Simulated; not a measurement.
# Os8Gd4, PBE: a self-consistent calculation at fixed positions

Program: an electronic-structure code (development build), plane waves with its own PAW datasets. The cell is strained, with displaced atoms. It was generated, and needn't be a real material.

## Input

Lengths are in Å, energies in eV and positions fractional. Keys for the starting density, mixing and convergence are left out.

```yaml
crystal:
  lattice:
    - [5.267777, 0.081448, 0.107858]
    - [-2.563352, 4.677851, -0.08613]
    - [0.179215, -0.061783, 9.503319]
  atoms:
    - { symbol: Os, position: [0.996794, 0.023205, 0.003724] }
    - { symbol: Os, position: [0.968328, 0.00773, 0.517763] }
    - { symbol: Os, position: [0.839349, 0.658242, 0.259008] }
    - { symbol: Os, position: [0.188569, 0.8533, 0.727238] }
    - { symbol: Os, position: [0.285911, 0.152554, 0.233032] }
    - { symbol: Os, position: [0.185608, 0.306285, 0.741753] }
    - { symbol: Os, position: [0.843061, 0.195069, 0.239337] }
    - { symbol: Os, position: [0.690113, 0.849743, 0.764184] }
    - { symbol: Gd, position: [0.35602, 0.652583, 0.053138] }
    - { symbol: Gd, position: [0.692592, 0.413168, 0.585285] }
    - { symbol: Gd, position: [0.33771, 0.682945, 0.419526] }
    - { symbol: Gd, position: [0.631406, 0.283033, 0.935699] }
kpoints:
  mp_grid: { grid: [4, 4, 2], shift: [0.5, 0.0, 0.0] }
magnetization:
  spin_polarized: false
scf:
  occupations: { method: fermi_dirac }
  lower_state_search: "off"
hamiltonian:
  pseudopotentials: { kind: paw }
  xc: pbe
basis:
  ecutwfc: 420
```

## Result

- Free energy: -128377.0487 eV per cell, -10698.0874 eV per atom (its zero depends on the PAW datasets)
- Energy extrapolated to zero smearing: -128375.4932 eV per cell
- Valence electrons: 200
- k-points at the start of the run: 16
- Spin: not polarised

Electrons near each atom are the smooth valence density's integral over a sphere (radii in Å: Os 1.40, Gd 1.40). The spheres may overlap, only waves up to 11 Å⁻¹ are summed, and the values aren't ionic charges.

| Atom | Electrons |
|---|---|
| Os 1 | 14.85 |
| Os 2 | 14.80 |
| Os 3 | 14.82 |
| Os 4 | 14.94 |
| Os 5 | 14.91 |
| Os 6 | 14.98 |
| Os 7 | 14.93 |
| Os 8 | 14.95 |
| Gd 9 | 15.94 |
| Gd 10 | 16.03 |
| Gd 11 | 15.90 |
| Gd 12 | 15.99 |

Long-wave Fourier components of the smooth valence density, as its integral over the cell times exp(-iG·r), in electrons:

| h k l | d, Å | Re | Im |
|---|---|---|---|
| 0 0 1 | 9.497 | 2.44 | 2.79 |
| 0 0 2 | 4.748 | -14.4 | -7.92 |
| 0 1 0 | 4.717 | 11.5 | -2.31 |
| 1 0 0 | 4.657 | 10.1 | 0.60 |
| 1 -1 0 | 4.537 | 17.2 | 2.65 |
| 0 1 -1 | 4.248 | 6.48 | -14.8 |
| 1 0 1 | 4.229 | -7.41 | -6.15 |
| 0 1 1 | 4.200 | 5.46 | -4.91 |
| 1 -1 1 | 4.161 | 1.47 | 9.77 |
| 1 0 -1 | 4.136 | -6.76 | 2.47 |
| 1 -1 -1 | 4.030 | -2.86 | 0.23 |
| 1 0 2 | 3.373 | -9.61 | -4.69 |
| 0 1 -2 | 3.370 | -1.39 | 1.40 |
| 1 -1 2 | 3.350 | -11.1 | -0.16 |

This state isn't known to be the ground state.
